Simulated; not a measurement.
# Na5ReF6, r2SCAN: a self-consistent calculation at fixed positions

Program: an electronic-structure code (development build), plane waves with its own PAW datasets. The cell is a known structure type with other elements put in, at an estimated volume. It was generated, and needn't be a real material.

## Input

Lengths are in Å, energies in eV and positions fractional. Keys for the starting density, mixing and convergence are left out.

```yaml
crystal:
  lattice:
    - [2.98278129, 4.57897802, 0.0]
    - [2.98278129, -4.57897802, 0.0]
    - [2.10864617, 0.0, -5.49033693]
  atoms:
    - { symbol: Na, position: [0.6667, 0.3333, 0.0] }
    - { symbol: Na, position: [0.3333, 0.6667, 0.0] }
    - { symbol: Na, position: [0.8263, 0.1737, 0.5] }
    - { symbol: Na, position: [0.1737, 0.8263, 0.5] }
    - { symbol: Na, position: [0.5, 0.5, 0.5] }
    - { symbol: Re, position: [0.0, 0.0, 0.0] }
    - { symbol: F, position: [0.6552, 0.9306, 0.2129] }
    - { symbol: F, position: [0.0694, 0.3448, 0.7871] }
    - { symbol: F, position: [0.3448, 0.0694, 0.7871] }
    - { symbol: F, position: [0.9306, 0.6552, 0.2129] }
    - { symbol: F, position: [0.7974, 0.7974, 0.7994] }
    - { symbol: F, position: [0.2026, 0.2026, 0.2006] }
kpoints:
  mp_grid: { grid: [4, 4, 4], shift: [0.5, 0.5, 0.5] }
magnetization:
  spin_polarized: false
scf:
  occupations: { method: fermi_dirac, width: 0.0139 }
  lower_state_search: "off"
hamiltonian:
  pseudopotentials: { kind: paw }
  xc: r2scan
basis:
  ecutwfc: 500
```

## Result

- Free energy: -23185.2687 eV per cell, -1932.1057 eV per atom (its zero depends on the PAW datasets)
- Energy extrapolated to zero smearing: -23185.2620 eV per cell
- Valence electrons: 102
- k-points at the start of the run: 20
- Spin: not polarised

Electrons near each atom are the smooth valence density's integral over a sphere (radii in Å: Na 1.40, Re 1.40, F 0.96). The spheres may overlap, only waves up to 11 Å⁻¹ are summed, and the values aren't ionic charges.

| Atom | Electrons |
|---|---|
| Na 1 | 8.44 |
| Na 2 | 8.44 |
| Na 3 | 8.36 |
| Na 4 | 8.36 |
| Na 5 | 8.44 |
| Re 6 | 15.08 |
| F 7 | 6.84 |
| F 8 | 6.84 |
| F 9 | 6.84 |
| F 10 | 6.84 |
| F 11 | 6.81 |
| F 12 | 6.81 |

Long-wave Fourier components of the smooth valence density, as its integral over the cell times exp(-iG·r), in electrons:

| h k l | d, Å | Re | Im |
|---|---|---|---|
| 0 0 1 | 5.490 | 14.4 | 0.00 |
| 0 1 0 | 4.758 | 11.5 | 0.00 |
| 1 0 0 | 4.758 | 11.5 | 0.00 |
| 1 -1 0 | 4.579 | 11.2 | 0.00 |
| 0 1 1 | 4.308 | 10.0 | 0.00 |
| 1 0 1 | 4.308 | 10.0 | 0.00 |
| 1 -1 1 | 3.517 | 6.33 | 0.00 |
| 1 -1 -1 | 3.517 | 6.33 | 0.00 |
| 0 1 -1 | 3.150 | 1.11 | 0.00 |
| 1 0 -1 | 3.150 | 1.11 | 0.00 |
| 1 1 1 | 2.946 | -0.47 | 0.00 |
| 1 1 0 | 2.784 | 13.1 | 0.00 |
| 0 1 2 | 2.774 | -5.02 | 0.00 |
| 1 0 2 | 2.774 | -5.02 | 0.00 |

This state isn't known to be the ground state.
